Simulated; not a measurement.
# Au2Pd2I2, PBE with spin-orbit coupling: a self-consistent calculation at fixed positions

Program: an electronic-structure code (development build), plane waves with its own PAW datasets. The cell is a known structure type with other elements put in, at an estimated volume. It was generated, and needn't be a real material.

## Input

Lengths are in Å, energies in eV and positions fractional. Keys for the starting density, mixing and convergence are left out.

```yaml
crystal:
  lattice:
    - [3.87556289, 0.0, 0.0]
    - [0.0, 3.87556289, 0.0]
    - [0.0, 0.0, 8.8834068]
  atoms:
    - { symbol: Au, position: [0.25, 0.25, 0.13358] }
    - { symbol: Au, position: [0.75, 0.75, 0.86642] }
    - { symbol: Pd, position: [0.25, 0.75, 0.0], spin: 1, spin_axis: [0.0, 0.0, 1.0] }
    - { symbol: Pd, position: [0.75, 0.25, 0.0], spin: 1, spin_axis: [0.0, 0.0, 1.0] }
    - { symbol: I, position: [0.25, 0.25, 0.66586] }
    - { symbol: I, position: [0.75, 0.75, 0.33414] }
kpoints:
  mp_grid: { grid: [5, 5, 2], shift: [0.0, 0.0, 0.5] }
magnetization:
  noncollinear: true
  spin_orbit: true
scf:
  occupations: { method: fermi_dirac }
hamiltonian:
  pseudopotentials: { kind: paw_fr }
  xc: pbe
basis:
  ecutwfc: 420
```

## Result

- Free energy: -55345.9746 eV per cell, -9224.3291 eV per atom (its zero depends on the PAW datasets)
- Energy extrapolated to zero smearing: -55345.8975 eV per cell
- Valence electrons: 108
- k-points at the start of the run: 6
- Spin: spinor wavefunctions, with every site's spin moment under 0.01 μB

Electrons near each atom are the smooth valence density's integral over a sphere (radii in Å: Au 1.40, Pd 1.40, I 1.40). The spheres may overlap, only waves up to 11 Å⁻¹ are summed, and the values aren't ionic charges.

| Atom | Electrons |
|---|---|
| Au 1 | 18.62 |
| Au 2 | 18.62 |
| Pd 3 | 18.42 |
| Pd 4 | 18.42 |
| I 5 | 15.00 |
| I 6 | 15.00 |

Long-wave Fourier components of the smooth valence density, as its integral over the cell times exp(-iG·r), in electrons:

| h k l | d, Å | Re | Im |
|---|---|---|---|
| 0 0 1 | 8.883 | 41.9 | 0.00 |
| 0 0 2 | 4.442 | 13.1 | 0.00 |
| 0 1 1 | 3.552 | 0.14 | 0.00 |
| 0 1 -1 | 3.552 | -0.14 | 0.00 |
| 1 0 1 | 3.552 | 0.14 | 0.00 |
| 1 0 -1 | 3.552 | -0.14 | 0.00 |
| 0 0 3 | 2.961 | 24.4 | 0.00 |
| 0 1 2 | 2.920 | -39.8 | 0.00 |
| 0 1 -2 | 2.920 | 39.8 | 0.00 |
| 1 0 2 | 2.920 | -39.8 | 0.00 |
| 1 0 -2 | 2.920 | 39.8 | 0.00 |
| 1 1 0 | 2.740 | -18.4 | 0.00 |
| 1 -1 0 | 2.740 | 18.4 | 0.00 |
| 1 1 1 | 2.619 | 15.9 | 0.00 |

This state isn't known to be the ground state.
